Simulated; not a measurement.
# SnRb2Au6, r2SCAN: a self-consistent calculation at fixed positions

Program: an electronic-structure code (development build), plane waves with its own PAW datasets. The cell is a known structure type with other elements put in, then strained and with its atoms displaced. It was generated, and needn't be a real material.

## Input

Lengths are in Å, energies in eV and positions fractional. Keys for the starting density, mixing and convergence are left out.

```yaml
crystal:
  lattice:
    - [-0.00625, 4.753569, 4.794609]
    - [4.741578, -0.049818, 4.838177]
    - [4.757208, 4.812767, -0.065448]
  atoms:
    - { symbol: Sn, position: [0.00922, 0.011654, 0.992192] }
    - { symbol: Rb, position: [0.235396, 0.2708, 0.252598] }
    - { symbol: Rb, position: [0.750106, 0.737065, 0.762447] }
    - { symbol: Au, position: [0.730669, 0.239898, 0.277389] }
    - { symbol: Au, position: [0.259476, 0.741187, 0.229826] }
    - { symbol: Au, position: [0.267751, 0.748593, 0.763153] }
    - { symbol: Au, position: [0.751114, 0.246972, 0.753059] }
    - { symbol: Au, position: [0.232141, 0.232006, 0.772025] }
    - { symbol: Au, position: [0.757369, 0.731027, 0.26832] }
kpoints:
  mp_grid: { grid: [3, 3, 3], shift: [0.5, 0.0, 0.5] }
magnetization:
  spin_polarized: false
scf:
  occupations: { method: fermi_dirac }
  lower_state_search: "off"
hamiltonian:
  pseudopotentials: { kind: paw }
  xc: r2scan
basis:
  ecutwfc: 500
```

## Result

- Free energy: -91571.6732 eV per cell, -10174.6304 eV per atom (its zero depends on the PAW datasets)
- Energy extrapolated to zero smearing: -91571.6446 eV per cell
- Valence electrons: 146
- k-points at the start of the run: 14
- Spin: not polarised

Electrons near each atom are the smooth valence density's integral over a sphere (radii in Å: Sn 1.40, Rb 1.40, Au 1.40). The spheres may overlap, only waves up to 11 Å⁻¹ are summed, and the values aren't ionic charges.

| Atom | Electrons |
|---|---|
| Sn 1 | 13.54 |
| Rb 2 | 7.52 |
| Rb 3 | 7.52 |
| Au 4 | 17.87 |
| Au 5 | 17.95 |
| Au 6 | 17.95 |
| Au 7 | 17.91 |
| Au 8 | 18.14 |
| Au 9 | 17.82 |

Long-wave Fourier components of the smooth valence density, as its integral over the cell times exp(-iG·r), in electrons:

| h k l | d, Å | Re | Im |
|---|---|---|---|
| 0 0 1 | 5.599 | 13.4 | 0.76 |
| 0 1 0 | 5.575 | 10.4 | -0.77 |
| 1 0 0 | 5.509 | 10.2 | -0.50 |
| 1 1 1 | 5.499 | 19.4 | -1.03 |
| 1 1 0 | 4.848 | 29.5 | -4.98 |
| 1 0 1 | 4.807 | 29.0 | -7.42 |
| 0 1 1 | 4.753 | 29.2 | 5.95 |
| 0 1 -1 | 3.453 | -7.22 | -2.56 |
| 1 0 -1 | 3.401 | -6.76 | -9.87 |
| 1 2 1 | 3.386 | -7.27 | -1.74 |
| 1 1 2 | 3.383 | -6.55 | -1.06 |
| 1 -1 0 | 3.377 | -7.53 | 1.27 |
| 2 1 1 | 3.376 | -7.82 | -5.18 |
| 1 1 -1 | 2.938 | 2.73 | -2.90 |

This state isn't known to be the ground state.
